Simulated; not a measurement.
# S4Zr2, r2SCAN: a self-consistent calculation at fixed positions

Program: an electronic-structure code (development build), plane waves with its own PAW datasets. The cell is a known structure type with other elements put in, then strained and with its atoms displaced. It was generated, and needn't be a real material.

## Input

Lengths are in Å, energies in eV and positions fractional. Keys for the starting density, mixing and convergence are left out.

```yaml
crystal:
  lattice:
    - [3.733387, -6.0e-06, 0.000133]
    - [-6.0e-06, 3.73472, -5.9e-05]
    - [0.000302, -0.000133, 8.488499]
  atoms:
    - { symbol: S, position: [0.999305, 0.965075, 0.006517] }
    - { symbol: S, position: [0.494187, 0.494229, 0.997391] }
    - { symbol: S, position: [0.008337, 0.459492, 0.625127] }
    - { symbol: S, position: [0.480924, 0.985645, 0.371893] }
    - { symbol: Zr, position: [0.995927, 0.508349, 0.265693] }
    - { symbol: Zr, position: [0.464648, 0.058979, 0.725433] }
kpoints:
  mp_grid: { grid: [5, 5, 2], shift: [0.0, 0.0, 0.0] }
magnetization:
  spin_polarized: false
scf:
  occupations: { method: fermi_dirac }
  lower_state_search: "off"
hamiltonian:
  pseudopotentials: { kind: paw }
  xc: r2scan
basis:
  ecutwfc: 500
```

## Result

- Free energy: -12019.7081 eV per cell, -2003.2847 eV per atom (its zero depends on the PAW datasets)
- Energy extrapolated to zero smearing: -12019.6268 eV per cell
- Valence electrons: 48
- k-points at the start of the run: 26
- Spin: not polarised

Electrons near each atom are the smooth valence density's integral over a sphere (radii in Å: S 1.32, Zr 1.40). The spheres may overlap, only waves up to 11 Å⁻¹ are summed, and the values aren't ionic charges.

| Atom | Electrons |
|---|---|
| S 1 | 5.27 |
| S 2 | 5.27 |
| S 3 | 5.45 |
| S 4 | 5.38 |
| Zr 5 | 9.75 |
| Zr 6 | 9.85 |

Long-wave Fourier components of the smooth valence density, as its integral over the cell times exp(-iG·r), in electrons:

| h k l | d, Å | Re | Im |
|---|---|---|---|
| 0 0 1 | 8.489 | 0.52 | -0.27 |
| 0 0 2 | 4.244 | -7.72 | -1.10 |
| 0 1 0 | 3.735 | -0.46 | -2.25 |
| 1 0 0 | 3.733 | 0.19 | -2.19 |
| 0 1 -1 | 3.418 | -4.06 | -6.74 |
| 0 1 1 | 3.418 | 3.25 | 9.31 |
| 1 0 1 | 3.417 | 1.78 | -8.12 |
| 1 0 -1 | 3.417 | -1.19 | 9.16 |
| 0 0 3 | 2.829 | 12.1 | 0.24 |
| 0 1 -2 | 2.804 | 1.83 | 0.24 |
| 0 1 2 | 2.804 | -1.12 | 3.77 |
| 1 0 2 | 2.803 | -0.43 | -1.33 |
| 1 0 -2 | 2.803 | 0.07 | 3.27 |
| 1 -1 0 | 2.640 | -8.94 | -3.05 |

This state isn't known to be the ground state.
